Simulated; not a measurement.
# Sr2NiMoO6, LDA with spin-orbit coupling: a self-consistent calculation at fixed positions

Program: an electronic-structure code (development build), plane waves with its own PAW datasets. The cell is a known structure type with other elements put in, then strained and with its atoms displaced. It was generated, and needn't be a real material.

## Input

Lengths are in Å, energies in eV and positions fractional. Keys for the starting density, mixing and convergence are left out.

```yaml
crystal:
  lattice:
    - [0.008178, 4.027156, 4.021777]
    - [4.063383, -0.014381, 4.044336]
    - [4.033836, 4.020168, 0.015165]
  atoms:
    - { symbol: Sr, position: [0.233395, 0.265782, 0.253282] }
    - { symbol: Sr, position: [0.722439, 0.734335, 0.775565] }
    - { symbol: Ni, position: [0.002483, 0.989682, 0.007153] }
    - { symbol: Mo, position: [0.501595, 0.485136, 0.525401] }
    - { symbol: O, position: [0.744951, 0.257078, 0.248174] }
    - { symbol: O, position: [0.273282, 0.725821, 0.271039] }
    - { symbol: O, position: [0.254189, 0.739839, 0.738134] }
    - { symbol: O, position: [0.73854, 0.246942, 0.755861] }
    - { symbol: O, position: [0.264898, 0.272647, 0.737568] }
    - { symbol: O, position: [0.760637, 0.748322, 0.237542] }
kpoints:
  mp_grid: { grid: [4, 4, 4], shift: [0.5, 0.5, 0.5] }
magnetization:
  noncollinear: true
  spin_orbit: true
scf:
  occupations: { method: fermi_dirac }
hamiltonian:
  pseudopotentials: { kind: paw_fr }
  xc: lda
basis:
  ecutwfc: 420
```

## Result

- Free energy: -20845.3069 eV per cell, -2084.5307 eV per atom (its zero depends on the PAW datasets)
- Energy extrapolated to zero smearing: -20845.2301 eV per cell
- Valence electrons: 88
- k-points at the start of the run: 32
- Spin: spinor wavefunctions, with every site's spin moment under 0.01 μB

Electrons near each atom are the smooth valence density's integral over a sphere (radii in Å: Sr 1.40, Ni 1.38, Mo 1.40, O 0.95). The spheres may overlap, only waves up to 11 Å⁻¹ are summed, and the values aren't ionic charges.

| Atom | Electrons |
|---|---|
| Sr 1 | 7.97 |
| Sr 2 | 7.99 |
| Ni 3 | 17.67 |
| Mo 4 | 13.72 |
| O 5 | 5.61 |
| O 6 | 5.64 |
| O 7 | 5.67 |
| O 8 | 5.68 |
| O 9 | 5.71 |
| O 10 | 5.61 |

Long-wave Fourier components of the smooth valence density, as its integral over the cell times exp(-iG·r), in electrons:

| h k l | d, Å | Re | Im |
|---|---|---|---|
| 0 1 0 | 4.683 | 1.84 | 0.11 |
| 1 1 1 | 4.661 | 3.66 | 0.94 |
| 1 0 0 | 4.648 | 3.22 | -0.09 |
| 0 0 1 | 4.638 | 5.56 | 0.73 |
| 0 1 1 | 4.044 | 22.7 | 0.40 |
| 1 0 1 | 4.031 | 22.7 | -1.43 |
| 1 1 0 | 4.025 | 22.9 | 1.97 |
| 1 2 1 | 2.866 | 20.5 | 2.47 |
| 1 -1 0 | 2.863 | 20.3 | 0.40 |
| 0 1 -1 | 2.851 | 20.1 | 3.51 |
| 1 1 2 | 2.848 | 20.2 | -2.31 |
| 2 1 1 | 2.846 | 20.3 | 3.25 |
| 1 0 -1 | 2.840 | 19.9 | 5.55 |
| 0 2 1 | 2.447 | 6.30 | 0.85 |

A later search on this cell and these settings reached a state 32 meV per atom lower, so the state above isn't the ground state.
